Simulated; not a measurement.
# F8Li2Au2, PBE: a self-consistent calculation at fixed positions

Program: an electronic-structure code (development build), plane waves with its own PAW datasets. The cell is disordered. It was generated, and needn't be a real material.

## Input

Lengths are in Å, energies in eV and positions fractional. Keys for the starting density, mixing and convergence are left out.

```yaml
crystal:
  lattice:
    - [6.132061, -0.157592, 0.680407]
    - [0.123968, 5.040434, -0.328469]
    - [1.55097, -0.640751, 5.575676]
  atoms:
    - { symbol: F, position: [0.714941, 0.967884, 0.658292] }
    - { symbol: F, position: [0.507921, 0.514017, 0.562548] }
    - { symbol: F, position: [0.044153, 0.203817, 0.458136] }
    - { symbol: F, position: [0.765057, 0.552284, 0.072106] }
    - { symbol: Li, position: [0.212309, 0.745047, 0.143728] }
    - { symbol: Li, position: [0.322848, 0.194641, 0.855054] }
    - { symbol: F, position: [0.337884, 0.051735, 0.430873] }
    - { symbol: F, position: [0.832459, 0.567112, 0.3713] }
    - { symbol: F, position: [0.465398, 0.409813, 0.226348] }
    - { symbol: F, position: [0.73952, 0.363689, 0.676316] }
    - { symbol: Au, position: [0.052196, 0.730391, 0.702955] }
    - { symbol: Au, position: [0.77186, 0.081719, 0.22805] }
kpoints:
  mp_grid: { grid: [3, 4, 4], shift: [0.0, 0.5, 0.5] }
magnetization:
  spin_polarized: false
scf:
  occupations: { method: fermi_dirac }
  lower_state_search: "off"
hamiltonian:
  pseudopotentials: { kind: paw }
  xc: pbe
basis:
  ecutwfc: 420
```

## Result

- Free energy: -33156.2315 eV per cell, -2763.0193 eV per atom (its zero depends on the PAW datasets)
- Energy extrapolated to zero smearing: -33156.0371 eV per cell
- Valence electrons: 100
- k-points at the start of the run: 24
- Spin: not polarised

Electrons near each atom are the smooth valence density's integral over a sphere (radii in Å: F 0.96, Li 1.40, Au 1.40). The spheres may overlap, only waves up to 11 Å⁻¹ are summed, and the values aren't ionic charges.

| Atom | Electrons |
|---|---|
| F 1 | 6.53 |
| F 2 | 6.49 |
| F 3 | 6.50 |
| F 4 | 6.48 |
| Li 5 | 2.28 |
| Li 6 | 2.25 |
| F 7 | 6.54 |
| F 8 | 6.51 |
| F 9 | 6.52 |
| F 10 | 6.45 |
| Au 11 | 17.41 |
| Au 12 | 17.38 |

Long-wave Fourier components of the smooth valence density, as its integral over the cell times exp(-iG·r), in electrons:

| h k l | d, Å | Re | Im |
|---|---|---|---|
| 1 0 0 | 5.716 | 9.08 | 23.3 |
| 0 0 1 | 5.319 | -22.0 | -5.13 |
| 0 1 0 | 4.974 | -1.21 | -1.88 |
| 1 0 1 | 4.929 | 8.73 | 13.2 |
| 0 1 -1 | 3.999 | 15.1 | 8.23 |
| 1 1 0 | 3.866 | 11.9 | 12.0 |
| 1 -1 1 | 3.715 | 11.5 | -4.21 |
| 1 -1 0 | 3.648 | -1.45 | -13.7 |
| 0 1 1 | 3.352 | -17.8 | -1.68 |
| 1 1 1 | 3.321 | -6.29 | 3.17 |
| 1 0 -1 | 3.320 | -10.8 | -5.59 |
| 2 0 1 | 3.041 | 8.49 | 14.3 |
| 1 1 -1 | 2.964 | 6.06 | 5.85 |
| 1 0 2 | 2.858 | 7.71 | -9.96 |

This state isn't known to be the ground state.
